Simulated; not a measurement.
# YOs2Si2, a composed functional: a self-consistent calculation at fixed positions

Program: an electronic-structure code (development build), plane waves with its own PAW datasets. The cell is strained, with displaced atoms. It was generated, and needn't be a real material.

## Input

Lengths are in Å, energies in eV and positions fractional. Keys for the starting density, mixing and convergence are left out.

```yaml
crystal:
  lattice:
    - [-0.002685, 4.206614, -0.018604]
    - [4.257571, -0.002685, -0.042854]
    - [2.177654, 2.123762, -5.04749]
  atoms:
    - { symbol: "Y", position: [0.008629, 0.011525, 0.005819] }
    - { symbol: Os, position: [0.754488, 0.246163, 0.507283] }
    - { symbol: Os, position: [0.224066, 0.744669, 0.523797] }
    - { symbol: Si, position: [0.352735, 0.381167, 0.25054] }
    - { symbol: Si, position: [0.617967, 0.637997, 0.76406] }
kpoints:
  mp_grid: { grid: [3, 3, 2], shift: [0, 0, 0] }
magnetization:
  spin_polarized: false
scf:
  occupations: { method: fermi_dirac }
hamiltonian:
  pseudopotentials: { kind: paw }
  xc: { exchange: pbe, correlation: pbe, exx: { coeff: 0.239 } }
basis:
  ecutwfc: 420
```

## Result

The hybrid ran on the mesh above. Its free energy and density were then corrected to a 5×5×4 mesh, by adding the change that a PBE run showed between the two meshes.

- Free energy: -27893.4579 eV per cell, -5578.6916 eV per atom (its zero depends on the PAW datasets)
- Valence electrons: 51
- k-points at the start of the run: 10
- Spin: not polarised

Electrons near each atom are the smooth valence density's integral over a sphere (radii in Å: Y 1.40, Os 1.40, Si 1.40). The spheres may overlap, only waves up to 11 Å⁻¹ are summed, and the values aren't ionic charges.

| Atom | Electrons |
|---|---|
| Y 1 | 8.74 |
| Os 2 | 14.96 |
| Os 3 | 14.94 |
| Si 4 | 3.80 |
| Si 5 | 3.92 |

Long-wave Fourier components of the smooth valence density, as its integral over the cell times exp(-iG·r), in electrons:

| h k l | d, Å | Re | Im |
|---|---|---|---|
| 0 0 1 | 5.016 | -17.6 | 2.24 |
| 0 1 1 | 3.947 | 2.79 | -0.36 |
| 1 0 1 | 3.892 | 2.82 | -0.72 |
| 0 1 0 | 3.891 | 4.00 | -0.34 |
| 1 0 0 | 3.867 | 6.39 | -0.45 |
| 1 -1 0 | 2.994 | -10.8 | -0.25 |
| 1 1 1 | 2.990 | -10.9 | -0.86 |
| 0 1 2 | 2.656 | 6.84 | -1.05 |
| 1 0 2 | 2.629 | 5.05 | -0.54 |
| 1 0 -1 | 2.607 | 2.99 | -0.33 |
| 0 1 -1 | 2.604 | 6.09 | -0.05 |
| 1 1 2 | 2.592 | 19.6 | -2.37 |
| 1 -1 -1 | 2.580 | 19.1 | 2.26 |
| 1 -1 1 | 2.562 | 19.3 | -0.97 |

This state isn't known to be the ground state.
